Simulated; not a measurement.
# Ba3Zn2As4, PBE: a self-consistent calculation at fixed positions

Program: an electronic-structure code (development build), plane waves with its own PAW datasets. The cell matches entry 1562725 of the Crystallography Open Database, at 1.035 times its volume per atom.

## Input

Lengths are in Å, energies in eV and positions fractional. Keys for the starting density, mixing and convergence are left out.

```yaml
crystal:
  lattice:
    - [0.0, 4.54869, 0.0]
    - [8.554839, -2.274345, 0.0]
    - [2.872678, 0.0, -6.719635]
  atoms:
    - { symbol: Ba, position: [0.1437, 0.2874, 0.41856] }
    - { symbol: Ba, position: [0.8563, 0.7126, 0.58144] }
    - { symbol: Ba, position: [0.0, 0.0, 0.0] }
    - { symbol: Zn, position: [0.32838, 0.65676, 0.96341] }
    - { symbol: Zn, position: [0.67162, 0.34324, 0.03659] }
    - { symbol: As, position: [0.20638, 0.41276, 0.83267] }
    - { symbol: As, position: [0.79362, 0.58724, 0.16733] }
    - { symbol: As, position: [0.48895, 0.9779, 0.67972] }
    - { symbol: As, position: [0.51105, 0.0221, 0.32028] }
kpoints:
  mp_grid: { grid: [4, 3, 3], shift: [0.5, 0.0, 0.0] }
magnetization:
  spin_polarized: false
scf:
  occupations: { method: fermi_dirac, width: 0.0572 }
  lower_state_search: "off"
hamiltonian:
  pseudopotentials: { kind: paw }
  xc: pbe
basis:
  ecutwfc: 420
```

## Result

- Free energy: -43919.1343 eV per cell, -4879.9038 eV per atom (its zero depends on the PAW datasets)
- Energy extrapolated to zero smearing: -43919.1325 eV per cell
- Valence electrons: 114
- k-points at the start of the run: 18
- Spin: not polarised

Electrons near each atom are the smooth valence density's integral over a sphere (radii in Å: Ba 1.40, Zn 1.40, As 1.40). The spheres may overlap, only waves up to 11 Å⁻¹ are summed, and the values aren't ionic charges.

| Atom | Electrons |
|---|---|
| Ba 1 | 7.35 |
| Ba 2 | 7.35 |
| Ba 3 | 7.41 |
| Zn 4 | 11.14 |
| Zn 5 | 11.14 |
| As 6 | 14.06 |
| As 7 | 14.06 |
| As 8 | 14.05 |
| As 9 | 14.05 |

Long-wave Fourier components of the smooth valence density, as its integral over the cell times exp(-iG·r), in electrons:

| h k l | d, Å | Re | Im |
|---|---|---|---|
| 0 1 0 | 7.866 | -4.19 | 0.00 |
| 0 0 1 | 6.720 | 17.6 | 0.00 |
| 0 1 1 | 6.532 | -26.8 | 0.00 |
| 1 0 0 | 4.370 | -14.3 | 0.00 |
| 1 -1 0 | 4.370 | -14.3 | 0.00 |
| 0 1 -1 | 4.336 | -22.4 | 0.00 |
| 0 2 1 | 4.187 | -16.1 | 0.00 |
| 0 2 0 | 3.933 | 21.9 | 0.00 |
| 1 0 1 | 3.861 | 24.9 | 0.00 |
| 1 -1 -1 | 3.861 | 24.9 | 0.00 |
| 0 1 2 | 3.651 | 3.17 | 0.00 |
| 1 0 -1 | 3.493 | -16.5 | 0.00 |
| 1 -1 1 | 3.493 | -16.5 | 0.00 |
| 1 1 1 | 3.439 | 18.5 | 0.00 |

This state isn't known to be the ground state.
